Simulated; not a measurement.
# Cu2CaS2, LDA: a self-consistent calculation at fixed positions

Program: an electronic-structure code (development build), plane waves with its own PAW datasets. The cell is strained, with displaced atoms. It was generated, and needn't be a real material.

## Input

Lengths are in Å, energies in eV and positions fractional. Keys for the starting density, mixing and convergence are left out.

```yaml
crystal:
  lattice:
    - [1.886542, 3.536707, 0.023381]
    - [-2.0128, 3.609603, -0.057071]
    - [0.133194, -0.032203, 6.59012]
  atoms:
    - { symbol: Cu, position: [0.318092, 0.337714, 0.36795] }
    - { symbol: Cu, position: [0.613752, 0.715584, 0.627629] }
    - { symbol: Ca, position: [0.023379, 0.993988, 0.013825] }
    - { symbol: S, position: [0.359481, 0.31533, 0.742975] }
    - { symbol: S, position: [0.636223, 0.667731, 0.273956] }
kpoints:
  mp_grid: { grid: [5, 5, 3], shift: [0.5, 0.5, 0.0] }
magnetization:
  spin_polarized: false
scf:
  occupations: { method: fermi_dirac }
  lower_state_search: "off"
hamiltonian:
  pseudopotentials: { kind: paw }
  xc: lda
basis:
  ecutwfc: 420
```

## Result

- Free energy: -16627.6635 eV per cell, -3325.5327 eV per atom (its zero depends on the PAW datasets)
- Energy extrapolated to zero smearing: -16627.6634 eV per cell
- Valence electrons: 60
- k-points at the start of the run: 38
- Spin: not polarised

Electrons near each atom are the smooth valence density's integral over a sphere (radii in Å: Cu 1.40, Ca 1.40, S 1.32). The spheres may overlap, only waves up to 11 Å⁻¹ are summed, and the values aren't ionic charges.

| Atom | Electrons |
|---|---|
| Cu 1 | 18.55 |
| Cu 2 | 18.61 |
| Ca 3 | 8.48 |
| S 4 | 5.41 |
| S 5 | 5.45 |

Long-wave Fourier components of the smooth valence density, as its integral over the cell times exp(-iG·r), in electrons:

| h k l | d, Å | Re | Im |
|---|---|---|---|
| 0 0 1 | 6.586 | -16.9 | -1.00 |
| 1 1 0 | 3.571 | -12.5 | -1.63 |
| 0 1 0 | 3.473 | -8.05 | 1.99 |
| 1 0 0 | 3.369 | -15.9 | -4.87 |
| 0 0 2 | 3.293 | -1.88 | -0.47 |
| 1 1 -1 | 3.151 | 3.25 | 0.26 |
| 1 1 1 | 3.128 | 29.6 | 0.55 |
| 0 1 -1 | 3.124 | 28.1 | -4.81 |
| 1 0 1 | 3.038 | 4.90 | -2.63 |
| 0 1 1 | 3.022 | -1.60 | 1.61 |
| 1 0 -1 | 2.962 | 30.1 | 5.14 |
| 0 1 -2 | 2.439 | -16.7 | 5.90 |
| 1 1 -2 | 2.431 | 28.5 | 0.87 |
| 1 1 2 | 2.411 | -15.2 | -2.93 |

This state isn't known to be the ground state.
